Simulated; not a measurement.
# Ba2Sb4, a composed functional: a self-consistent calculation at fixed positions

Program: an electronic-structure code (development build), plane waves with its own PAW datasets. The cell is a known structure type with other elements put in, at an estimated volume, with no exact symmetry. It was generated, and needn't be a real material.

## Input

Lengths are in Å, energies in eV and positions fractional. Keys for the starting density, mixing and convergence are left out.

```yaml
crystal:
  lattice:
    - [5.11408626, -0.1524337, 0.00974961]
    - [-0.12828713, 4.36663781, 0.07224644]
    - [-1.84887114, 0.20885201, 9.3702255]
  atoms:
    - { symbol: Ba, position: [0.455751, 0.210931, 0.291193] }
    - { symbol: Ba, position: [0.551579, 0.789792, 0.714499] }
    - { symbol: Sb, position: [0.858021, 0.260625, 0.048646] }
    - { symbol: Sb, position: [0.156666, 0.757256, 0.9864] }
    - { symbol: Sb, position: [0.024894, 0.255427, 0.582997] }
    - { symbol: Sb, position: [0.94518, 0.763121, 0.405088] }
kpoints:
  mp_grid: { grid: [4, 4, 2], shift: [0.0, 0.5, 0.5] }
magnetization:
  spin_polarized: false
scf:
  occupations: { method: fermi_dirac, width: 0.1063 }
  lower_state_search: "off"
hamiltonian:
  pseudopotentials: { kind: paw }
  xc: { exchange: slater, correlation: pbe }
basis:
  ecutwfc: 420
```

## Result

- Free energy: -36546.1892 eV per cell, -6091.0315 eV per atom (its zero depends on the PAW datasets)
- Energy extrapolated to zero smearing: -36546.1457 eV per cell
- Valence electrons: 80
- k-points at the start of the run: 16
- Spin: not polarised

Electrons near each atom are the smooth valence density's integral over a sphere (radii in Å: Ba 1.40, Sb 1.40). The spheres may overlap, only waves up to 11 Å⁻¹ are summed, and the values aren't ionic charges.

| Atom | Electrons |
|---|---|
| Ba 1 | 7.38 |
| Ba 2 | 7.33 |
| Sb 3 | 13.10 |
| Sb 4 | 13.09 |
| Sb 5 | 13.17 |
| Sb 6 | 13.17 |

Long-wave Fourier components of the smooth valence density, as the integral over the cell of the density times exp(-iG·r), in electrons:

| h k l | d, Å | Re | Im |
|---|---|---|---|
| 0 0 1 | 9.370 | -0.55 | -3.87 |
| 1 0 0 | 5.014 | 25.3 | 1.80 |
| 1 0 -1 | 4.819 | -6.14 | -0.73 |
| 0 0 2 | 4.685 | 20.5 | -3.56 |
| 0 1 0 | 4.359 | 3.14 | -0.06 |
| 1 0 1 | 4.108 | 0.33 | -4.43 |
| 0 1 1 | 4.003 | -3.61 | 0.72 |
| 0 1 -1 | 3.903 | 1.01 | 1.51 |
| 1 0 -2 | 3.803 | 25.3 | 1.23 |
| 1 -1 0 | 3.377 | -10.2 | 0.64 |
| 1 -1 -1 | 3.345 | -4.37 | -1.53 |
| 0 1 2 | 3.245 | -22.2 | 1.67 |
| 1 1 0 | 3.209 | 6.81 | -1.59 |
| 0 1 -2 | 3.140 | 18.5 | -1.27 |

This state isn't known to be the ground state.
